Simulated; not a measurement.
# ScBi, PBE: a self-consistent calculation at fixed positions

Program: an electronic-structure code (development build), plane waves with its own PAW datasets. The cell is a known structure type with other elements put in, at an estimated volume. It was generated, and needn't be a real material.

## Input

Lengths are in Å, energies in eV and positions fractional. Keys for the starting density, mixing and convergence are left out.

```yaml
crystal:
  lattice:
    - [0.0, 2.976611, 2.976611]
    - [2.976611, 0.0, 2.976611]
    - [2.976611, 2.976611, 0.0]
  atoms:
    - { symbol: Sc, position: [0.0, 0.0, 0.0] }
    - { symbol: Bi, position: [0.5, 0.5, 0.5] }
kpoints:
  mp_grid: { grid: [5, 5, 5], shift: [0.0, 0.0, 0.0] }
magnetization:
  spin_polarized: false
scf:
  occupations: { method: fermi_dirac }
  lower_state_search: "off"
hamiltonian:
  pseudopotentials: { kind: paw }
  xc: pbe
basis:
  ecutwfc: 420
```

## Result

- Free energy: -14533.7035 eV per cell, -7266.8518 eV per atom (its zero depends on the PAW datasets)
- Energy extrapolated to zero smearing: -14533.6956 eV per cell
- Valence electrons: 26
- k-points at the start of the run: 10
- Spin: not polarised

Electrons near each atom are the smooth valence density's integral over a sphere (radii in Å: Sc 1.40, Bi 1.40). The spheres may overlap, only waves up to 11 Å⁻¹ are summed, and the values aren't ionic charges.

| Atom | Electrons |
|---|---|
| Sc 1 | 9.47 |
| Bi 2 | 13.10 |

Long-wave Fourier components of the smooth valence density, as its integral over the cell times exp(-iG·r), in electrons:

| h k l | d, Å | Re | Im |
|---|---|---|---|
| 0 0 1 | 3.437 | -2.11 | 0.00 |
| 0 1 0 | 3.437 | -2.11 | 0.00 |
| 1 0 0 | 3.437 | -2.11 | 0.00 |
| 1 1 1 | 3.437 | -2.11 | 0.00 |
| 0 1 1 | 2.977 | 14.1 | 0.00 |
| 1 0 1 | 2.977 | 14.1 | 0.00 |
| 1 1 0 | 2.977 | 14.1 | 0.00 |
| 1 2 1 | 2.105 | 9.12 | 0.00 |
| 2 1 1 | 2.105 | 9.12 | 0.00 |
| 0 1 -1 | 2.105 | 9.12 | 0.00 |
| 1 0 -1 | 2.105 | 9.12 | 0.00 |
| 1 1 2 | 2.105 | 9.12 | 0.00 |
| 1 -1 0 | 2.105 | 9.12 | 0.00 |
| 0 1 2 | 1.795 | 0.08 | 0.00 |

This state isn't known to be the ground state.
